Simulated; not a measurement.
# Ru2O4, PBE: a self-consistent calculation at fixed positions

Program: an electronic-structure code (development build), plane waves with its own PAW datasets. The cell is a known structure type with other elements put in, at an estimated volume. It was generated, and needn't be a real material.

## Input

Lengths are in Å, energies in eV and positions fractional. Keys for the starting density, mixing and convergence are left out.

```yaml
crystal:
  lattice:
    - [4.500257, 0.0, 0.0]
    - [0.0, 4.500257, 0.0]
    - [0.0, 0.0, 3.155204]
  atoms:
    - { symbol: Ru, position: [0.0, 0.0, 0.0] }
    - { symbol: Ru, position: [0.5, 0.5, 0.5] }
    - { symbol: O, position: [0.3077, 0.3077, 0.0] }
    - { symbol: O, position: [0.1923, 0.8077, 0.5] }
    - { symbol: O, position: [0.6923, 0.6923, 0.0] }
    - { symbol: O, position: [0.8077, 0.1923, 0.5] }
kpoints:
  mp_grid: { grid: [4, 4, 6], shift: [0.0, 0.0, 0.5] }
magnetization:
  spin_polarized: false
scf:
  occupations: { method: gaussian, width: 0.0144 }
  lower_state_search: "off"
hamiltonian:
  pseudopotentials: { kind: paw }
  xc: pbe
basis:
  ecutwfc: 420
```

## Result

- Free energy: -14023.3768 eV per cell, -2337.2295 eV per atom (its zero depends on the PAW datasets)
- Energy extrapolated to zero smearing: -14023.3765 eV per cell
- Valence electrons: 56
- k-points at the start of the run: 18
- Spin: not polarised

Electrons near each atom are the smooth valence density's integral over a sphere (radii in Å: Ru 1.40, O 0.95). The spheres may overlap, only waves up to 11 Å⁻¹ are summed, and the values aren't ionic charges.

| Atom | Electrons |
|---|---|
| Ru 1 | 15.74 |
| Ru 2 | 15.74 |
| O 3 | 5.71 |
| O 4 | 5.71 |
| O 5 | 5.71 |
| O 6 | 5.71 |

Long-wave Fourier components of the smooth valence density, as its integral over the cell times exp(-iG·r), in electrons:

| h k l | d, Å | Re | Im |
|---|---|---|---|
| 1 1 0 | 3.182 | 22.2 | 0.00 |
| 1 -1 0 | 3.182 | 22.2 | 0.00 |
| 0 1 1 | 2.583 | 10.8 | 0.00 |
| 0 1 -1 | 2.583 | 10.8 | 0.00 |
| 1 0 1 | 2.583 | 10.8 | 0.00 |
| 1 0 -1 | 2.583 | 10.8 | 0.00 |
| 0 2 0 | 2.250 | 3.53 | 0.00 |
| 2 0 0 | 2.250 | 3.53 | 0.00 |
| 1 1 1 | 2.240 | -11.9 | 0.00 |
| 1 1 -1 | 2.240 | -11.9 | 0.00 |
| 1 -1 1 | 2.240 | 11.9 | 0.00 |
| 1 -1 -1 | 2.240 | 11.9 | 0.00 |
| 1 2 0 | 2.013 | 7.58 | 0.00 |
| 1 -2 0 | 2.013 | -7.58 | 0.00 |

This state isn't known to be the ground state.
